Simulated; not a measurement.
# Mn2Ge2Fe2, a composed functional: a self-consistent calculation at fixed positions

Program: an electronic-structure code (development build), plane waves with its own PAW datasets. The cell is a known structure type with other elements put in, at an estimated volume. It was generated, and needn't be a real material.

## Input

Lengths are in Å, energies in eV and positions fractional. Keys for the starting density, mixing and convergence are left out.

```yaml
crystal:
  lattice:
    - [3.8538791, 0.0, 0.0]
    - [0.0, 3.8538791, 0.0]
    - [0.0, 0.0, 6.3603567]
  atoms:
    - { symbol: Mn, position: [0.75, 0.25, 0.5] }
    - { symbol: Mn, position: [0.25, 0.75, 0.5] }
    - { symbol: Ge, position: [0.25, 0.25, 0.7483] }
    - { symbol: Ge, position: [0.75, 0.75, 0.2517] }
    - { symbol: Fe, position: [0.25, 0.25, 0.1623] }
    - { symbol: Fe, position: [0.75, 0.75, 0.8377] }
kpoints:
  mp_grid: { grid: [5, 5, 3], shift: [0.0, 0.0, 0.0] }
magnetization:
  spin_polarized: false
scf:
  occupations: { method: fermi_dirac }
  lower_state_search: "off"
hamiltonian:
  pseudopotentials: { kind: paw }
  xc: { exchange: r2scan, correlation: pbe }
basis:
  ecutwfc: 500
```

## Result

- Free energy: -25375.9693 eV per cell, -4229.3282 eV per atom (its zero depends on the PAW datasets)
- Energy extrapolated to zero smearing: -25375.7825 eV per cell
- Valence electrons: 90
- k-points at the start of the run: 12
- Spin: not polarised

Electrons near each atom are the smooth valence density's integral over a sphere (radii in Å: Mn 1.40, Ge 1.40, Fe 1.40). The spheres may overlap, only waves up to 11 Å⁻¹ are summed, and the values aren't ionic charges.

| Atom | Electrons |
|---|---|
| Mn 1 | 14.58 |
| Mn 2 | 14.58 |
| Ge 3 | 13.15 |
| Ge 4 | 13.15 |
| Fe 5 | 15.19 |
| Fe 6 | 15.19 |

Long-wave Fourier components of the smooth valence density, as its integral over the cell times exp(-iG·r), in electrons:

| h k l | d, Å | Re | Im |
|---|---|---|---|
| 0 0 1 | 6.360 | -12.3 | 0.00 |
| 0 1 1 | 3.296 | -0.13 | 0.00 |
| 0 1 -1 | 3.296 | 0.13 | 0.00 |
| 1 0 1 | 3.296 | -0.13 | 0.00 |
| 1 0 -1 | 3.296 | 0.13 | 0.00 |
| 0 0 2 | 3.180 | -9.09 | 0.00 |
| 1 1 0 | 2.725 | -20.3 | 0.00 |
| 1 -1 0 | 2.725 | 20.3 | 0.00 |
| 1 1 1 | 2.505 | -28.6 | 0.00 |
| 1 1 -1 | 2.505 | -28.6 | 0.00 |
| 1 -1 1 | 2.505 | 28.6 | 0.00 |
| 1 -1 -1 | 2.505 | 28.6 | 0.00 |
| 0 1 2 | 2.453 | -18.1 | 0.00 |
| 0 1 -2 | 2.453 | 18.1 | 0.00 |

This state isn't known to be the ground state.
